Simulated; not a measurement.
# Bi2O6Al2, r2SCAN: a self-consistent calculation at fixed positions

Program: an electronic-structure code (development build), plane waves with its own PAW datasets. The cell matches entry 4002369 of the Crystallography Open Database, at 0.974 times its volume per atom.

## Input

Lengths are in Å, energies in eV and positions fractional. Keys for the starting density, mixing and convergence are left out.

```yaml
crystal:
  lattice:
    - [2.66407479, 1.53810267, 4.42515755]
    - [-2.66407479, 1.53810267, 4.42515755]
    - [0.0, -3.07620534, 4.42515755]
  atoms:
    - { symbol: Bi, position: [0.0, 0.0, 0.0] }
    - { symbol: Bi, position: [0.5, 0.5, 0.5] }
    - { symbol: O, position: [0.4907, 0.4354, 0.9482] }
    - { symbol: O, position: [0.9482, 0.4907, 0.4354] }
    - { symbol: O, position: [0.4354, 0.9482, 0.4907] }
    - { symbol: O, position: [0.4482, 0.9354, 0.9907] }
    - { symbol: O, position: [0.9354, 0.9907, 0.4482] }
    - { symbol: O, position: [0.9907, 0.4482, 0.9354] }
    - { symbol: Al, position: [0.2222, 0.2222, 0.2222] }
    - { symbol: Al, position: [0.7222, 0.7222, 0.7222] }
kpoints:
  mp_grid: { grid: [4, 4, 4], shift: [0.5, 0.5, 0.5] }
magnetization:
  spin_polarized: false
scf:
  occupations: { method: fermi_dirac }
  lower_state_search: "off"
hamiltonian:
  pseudopotentials: { kind: paw }
  xc: r2scan
basis:
  ecutwfc: 500
```

## Result

- Free energy: -29321.3892 eV per cell, -2932.1389 eV per atom (its zero depends on the PAW datasets)
- Energy extrapolated to zero smearing: -29321.3892 eV per cell
- Valence electrons: 72
- k-points at the start of the run: 10
- Spin: not polarised

Electrons near each atom are the smooth valence density's integral over a sphere (radii in Å: Bi 1.40, O 0.95, Al 1.40). The spheres may overlap, only waves up to 11 Å⁻¹ are summed, and the values aren't ionic charges.

| Atom | Electrons |
|---|---|
| Bi 1 | 12.70 |
| Bi 2 | 12.70 |
| O 3 | 5.84 |
| O 4 | 5.84 |
| O 5 | 5.84 |
| O 6 | 5.84 |
| O 7 | 5.84 |
| O 8 | 5.84 |
| Al 9 | 3.95 |
| Al 10 | 3.95 |

Long-wave Fourier components of the smooth valence density, as its integral over the cell times exp(-iG·r), in electrons:

| h k l | d, Å | Re | Im |
|---|---|---|---|
| 1 1 0 | 3.789 | 9.48 | -6.62 |
| 0 1 1 | 3.789 | 9.48 | -6.62 |
| 1 0 1 | 3.789 | 9.48 | -6.62 |
| 1 2 1 | 2.694 | 9.36 | -6.14 |
| 2 1 1 | 2.694 | 9.36 | -6.14 |
| 1 1 2 | 2.694 | 9.36 | -6.14 |
| 0 1 -1 | 2.664 | 5.65 | 0.00 |
| 1 0 -1 | 2.664 | 5.65 | 0.00 |
| 1 -1 0 | 2.664 | 5.65 | 0.00 |
| 0 2 1 | 2.282 | -3.56 | 3.48 |
| 1 2 0 | 2.282 | 3.56 | -3.48 |
| 2 0 1 | 2.282 | 3.56 | -3.48 |
| 2 1 0 | 2.282 | -3.56 | 3.48 |
| 0 1 2 | 2.282 | 3.56 | -3.48 |

This state isn't known to be the ground state.
